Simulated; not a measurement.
# RbH, PBE: a self-consistent calculation at fixed positions

Program: an electronic-structure code (development build), plane waves with its own PAW datasets. The cell is a known structure type with other elements put in, then strained and with its atoms displaced. It was generated, and needn't be a real material.

## Input

Lengths are in Å, energies in eV and positions fractional. Keys for the starting density, mixing and convergence are left out.

```yaml
crystal:
  lattice:
    - [0.005073, 3.151184, 3.213746]
    - [3.113702, -0.06863, 3.28745]
    - [2.945744, 3.05693, 0.099328]
  atoms:
    - { symbol: Rb, position: [0.050576, 0.986001, 0.992869] }
    - { symbol: H, position: [0.52428, 0.525648, 0.472426] }
kpoints:
  mp_grid: { grid: [5, 5, 5], shift: [0.0, 0.5, 0.5] }
magnetization:
  spin_polarized: false
scf:
  occupations: { method: fermi_dirac }
  lower_state_search: "off"
hamiltonian:
  pseudopotentials: { kind: paw }
  xc: pbe
basis:
  ecutwfc: 420
```

## Result

- Free energy: -3283.5085 eV per cell, -1641.7542 eV per atom (its zero depends on the PAW datasets)
- Energy extrapolated to zero smearing: -3283.5085 eV per cell
- Valence electrons: 10
- k-points at the start of the run: 63
- Spin: not polarised

Electrons near each atom are the smooth valence density's integral over a sphere (radii in Å: Rb 1.40, H 0.66). The spheres may overlap, only waves up to 11 Å⁻¹ are summed, and the values aren't ionic charges.

| Atom | Electrons |
|---|---|
| Rb 1 | 7.45 |
| H 2 | 0.59 |

Long-wave Fourier components of the smooth valence density, as its integral over the cell times exp(-iG·r), in electrons:

| h k l | d, Å | Re | Im |
|---|---|---|---|
| 0 1 0 | 3.724 | 4.24 | 0.62 |
| 1 1 1 | 3.611 | 4.06 | -0.80 |
| 1 0 0 | 3.607 | 3.89 | -1.44 |
| 0 0 1 | 3.460 | 3.99 | 0.06 |
| 1 1 0 | 3.197 | 5.27 | -1.31 |
| 1 0 1 | 3.135 | 5.15 | -1.17 |
| 0 1 1 | 3.021 | 5.04 | 0.57 |
| 1 2 1 | 2.260 | 3.05 | -0.41 |
| 2 1 1 | 2.250 | 2.72 | -1.37 |
| 1 -1 0 | 2.235 | 2.81 | -0.97 |
| 0 1 -1 | 2.227 | 2.95 | -0.07 |
| 1 0 -1 | 2.137 | 2.53 | -0.94 |
| 1 1 2 | 2.120 | 2.62 | -0.29 |
| 1 2 0 | 1.950 | 1.34 | -0.07 |

This state isn't known to be the ground state.
